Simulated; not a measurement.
# Cu4Al3OsBr16, RPBE: a self-consistent calculation at fixed positions

Program: an electronic-structure code (development build), plane waves with its own PAW datasets. The cell is a crystal's, with a point defect. It was generated, and needn't be a real material.

## Input

Lengths are in Å, energies in eV and positions fractional. Keys for the starting density, mixing and convergence are left out.

```yaml
crystal:
  lattice:
    - [11.496315, 0.039376, -0.025103]
    - [0.019688, 5.653359, 0.014209]
    - [5.724937, 0.045975, 10.591841]
  atoms:
    - { symbol: Cu, position: [0.00292, 0.495669, 0.5002], spin: 1.0 }
    - { symbol: Cu, position: [0.494987, 0.501283, 0.499738], spin: 1.0 }
    - { symbol: Cu, position: [0.249221, 0.506088, 0.004789], spin: 1.0 }
    - { symbol: Cu, position: [0.745556, 0.506087, 0.002786], spin: 1.0 }
    - { symbol: Al, position: [0.127526, 0.010303, 0.245035], spin: 0.0 }
    - { symbol: Os, position: [0.629937, 0.021621, 0.244996], spin: 2.0 }
    - { symbol: Al, position: [0.127195, 0.509682, 0.753451], spin: 0.0 }
    - { symbol: Al, position: [0.619556, 0.499342, 0.759365], spin: 0.0 }
    - { symbol: Br, position: [0.194237, 0.218228, 0.364352], spin: 0.0 }
    - { symbol: Br, position: [0.690833, 0.234193, 0.370398], spin: 0.0 }
    - { symbol: Br, position: [0.299845, 0.267177, 0.624709], spin: 0.0 }
    - { symbol: Br, position: [0.795928, 0.252883, 0.625414], spin: 0.0 }
    - { symbol: Br, position: [0.446457, 0.759955, 0.377112], spin: 0.0 }
    - { symbol: Br, position: [0.93266, 0.78155, 0.378247], spin: 0.0 }
    - { symbol: Br, position: [0.067799, 0.736097, 0.630359], spin: 0.0 }
    - { symbol: Br, position: [0.578583, 0.754201, 0.62062], spin: 0.0 }
    - { symbol: Br, position: [0.314597, 0.779694, 0.120307], spin: 0.0 }
    - { symbol: Br, position: [0.806887, 0.766272, 0.126895], spin: 0.0 }
    - { symbol: Br, position: [0.181673, 0.742801, 0.864598], spin: 0.0 }
    - { symbol: Br, position: [0.685479, 0.736327, 0.875187], spin: 0.0 }
    - { symbol: Br, position: [0.066846, 0.232324, 0.126319], spin: 0.0 }
    - { symbol: Br, position: [0.573855, 0.22261, 0.11977], spin: 0.0 }
    - { symbol: Br, position: [0.455685, 0.256436, 0.864823], spin: 0.0 }
    - { symbol: Br, position: [0.952688, 0.252845, 0.880668], spin: 0.0 }
kpoints:
  mp_grid: { grid: [2, 3, 2], shift: [0.0, 0.0, 0.0] }
magnetization:
  spin_polarized: true
scf:
  occupations: { method: fermi_dirac }
hamiltonian:
  pseudopotentials: { kind: paw }
  xc: rpbe
basis:
  ecutwfc: 420
```

## Result

- Free energy: -84185.1791 eV per cell, -3507.7158 eV per atom (its zero depends on the PAW datasets)
- Energy extrapolated to zero smearing: -84185.0916 eV per cell
- Valence electrons: 213
- k-points at the start of the run: 8
- Spin: collinear

Electrons near each atom are the smooth valence density's integral over a sphere (radii in Å: Cu 1.40, Al 1.40, Os 1.40, Br 1.40). The spheres may overlap, only waves up to 11 Å⁻¹ are summed, and the values aren't ionic charges. The spin moments are the program's own, from other spheres that don't overlap.

| Atom | Electrons | Spin moment, μB |
|---|---|---|
| Cu 1 | 18.32 | 0.00 |
| Cu 2 | 18.48 | 0.00 |
| Cu 3 | 18.37 | 0.00 |
| Cu 4 | 18.52 | 0.00 |
| Al 5 | 2.46 | 0.00 |
| Os 6 | 15.13 | 0.46 |
| Al 7 | 2.60 | 0.00 |
| Al 8 | 2.47 | 0.00 |
| Br 9 | 6.19 | 0.00 |
| Br 10 | 6.27 | 0.03 |
| Br 11 | 6.19 | 0.00 |
| Br 12 | 6.16 | 0.00 |
| Br 13 | 6.21 | 0.04 |
| Br 14 | 6.13 | 0.00 |
| Br 15 | 6.20 | 0.00 |
| Br 16 | 6.14 | 0.00 |
| Br 17 | 6.17 | 0.00 |
| Br 18 | 6.24 | 0.02 |
| Br 19 | 6.24 | 0.00 |
| Br 20 | 6.21 | 0.00 |
| Br 21 | 6.21 | 0.00 |
| Br 22 | 6.40 | 0.02 |
| Br 23 | 6.23 | 0.00 |
| Br 24 | 6.16 | 0.00 |

Long-wave Fourier components of the smooth valence density, as its integral over the cell times exp(-iG·r), in electrons:

| h k l | d, Å | Re | Im |
|---|---|---|---|
| 0 0 1 | 10.604 | 0.74 | -13.1 |
| 1 0 0 | 10.125 | -9.41 | 9.67 |
| 1 0 1 | 10.088 | 9.38 | 9.76 |
| 1 0 -1 | 6.034 | -9.15 | -7.18 |
| 1 0 2 | 6.010 | 7.23 | -7.67 |
| 2 0 1 | 5.748 | -76.5 | -0.42 |
| 0 1 0 | 5.653 | -54.0 | -0.78 |
| 0 0 2 | 5.302 | 49.5 | -2.46 |
| 2 0 0 | 5.063 | -2.53 | -22.9 |
| 2 0 2 | 5.044 | -0.23 | 24.2 |
| 0 1 1 | 4.999 | -1.89 | -20.8 |
| 0 1 -1 | 4.978 | 2.82 | 22.5 |
| 1 1 1 | 4.949 | 7.55 | 5.53 |
| 1 1 0 | 4.944 | -6.24 | 9.57 |

This state isn't known to be the ground state.
